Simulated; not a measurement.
# YF3Ni, HSE06: a self-consistent calculation at fixed positions

Program: an electronic-structure code (development build), plane waves with its own PAW datasets. The cell is a known structure type with other elements put in, then strained and with its atoms displaced. It was generated, and needn't be a real material.

## Input

Lengths are in Å, energies in eV and positions fractional. Keys for the starting density, mixing and convergence are left out.

```yaml
crystal:
  lattice:
    - [3.921399, -0.035087, 0.072072]
    - [-0.035087, 3.820137, 0.022033]
    - [0.072072, 0.022033, 4.035601]
  atoms:
    - { symbol: "Y", position: [0.963662, 0.932291, 0.016571], spin: 0.0 }
    - { symbol: F, position: [0.036828, 0.467838, 0.527417], spin: 0.0 }
    - { symbol: F, position: [0.488883, 0.995387, 0.485868], spin: 0.0 }
    - { symbol: F, position: [0.513003, 0.416972, 0.012268], spin: 0.0 }
    - { symbol: Ni, position: [0.566114, 0.50264, 0.531082], spin: 2.0 }
kpoints:
  mp_grid: { grid: [3, 3, 3], shift: [0, 0, 0] }
magnetization:
  spin_polarized: true
scf:
  occupations: { method: fermi_dirac }
hamiltonian:
  pseudopotentials: { kind: paw }
  xc: hse06
basis:
  ecutwfc: 420
```

## Result

The hybrid ran on the mesh above. Its free energy and density were then corrected to a 5×5×5 mesh, by adding the change that a PBE run showed between the two meshes.

- Free energy: -12114.3240 eV per cell, -2422.8648 eV per atom (its zero depends on the PAW datasets)
- Valence electrons: 50
- k-points at the start of the run: 14
- Spin: collinear
- Total spin moment of the cell: about 0.0 μB

Electrons near each atom are the smooth valence density's integral over a sphere (radii in Å: Y 1.40, F 0.96, Ni 1.38). The spheres may overlap, only waves up to 11 Å⁻¹ are summed, and the values aren't ionic charges. The spin moments are the program's own, from other spheres that don't overlap.

| Atom | Electrons | Spin moment, μB |
|---|---|---|
| Y 1 | 8.69 | -0.37 |
| F 2 | 6.80 | 0.01 |
| F 3 | 6.79 | 0.01 |
| F 4 | 6.78 | -0.03 |
| Ni 5 | 18.34 | 0.96 |

Long-wave Fourier components of the smooth valence density, as its integral over the cell times exp(-iG·r), in electrons:

| h k l | d, Å | Re | Im |
|---|---|---|---|
| 0 0 1 | 4.033 | -14.1 | 2.25 |
| 1 0 0 | 3.919 | -13.6 | 6.38 |
| 0 1 0 | 3.820 | -14.2 | -1.06 |
| 1 0 1 | 2.863 | 10.9 | -3.25 |
| 0 1 1 | 2.790 | 12.7 | -4.01 |
| 1 0 -1 | 2.761 | 12.0 | -1.09 |
| 1 -1 0 | 2.761 | 11.2 | -7.06 |
| 0 1 -1 | 2.757 | 12.3 | 3.96 |
| 1 1 0 | 2.710 | 9.83 | -0.87 |
| 1 -1 1 | 2.297 | 5.53 | 0.64 |
| 1 1 1 | 2.285 | 6.78 | 10.4 |
| 1 -1 -1 | 2.260 | 4.90 | -1.62 |
| 1 1 -1 | 2.216 | 4.00 | 7.97 |
| 0 0 2 | 2.017 | 24.4 | -5.93 |

This state isn't known to be the ground state.
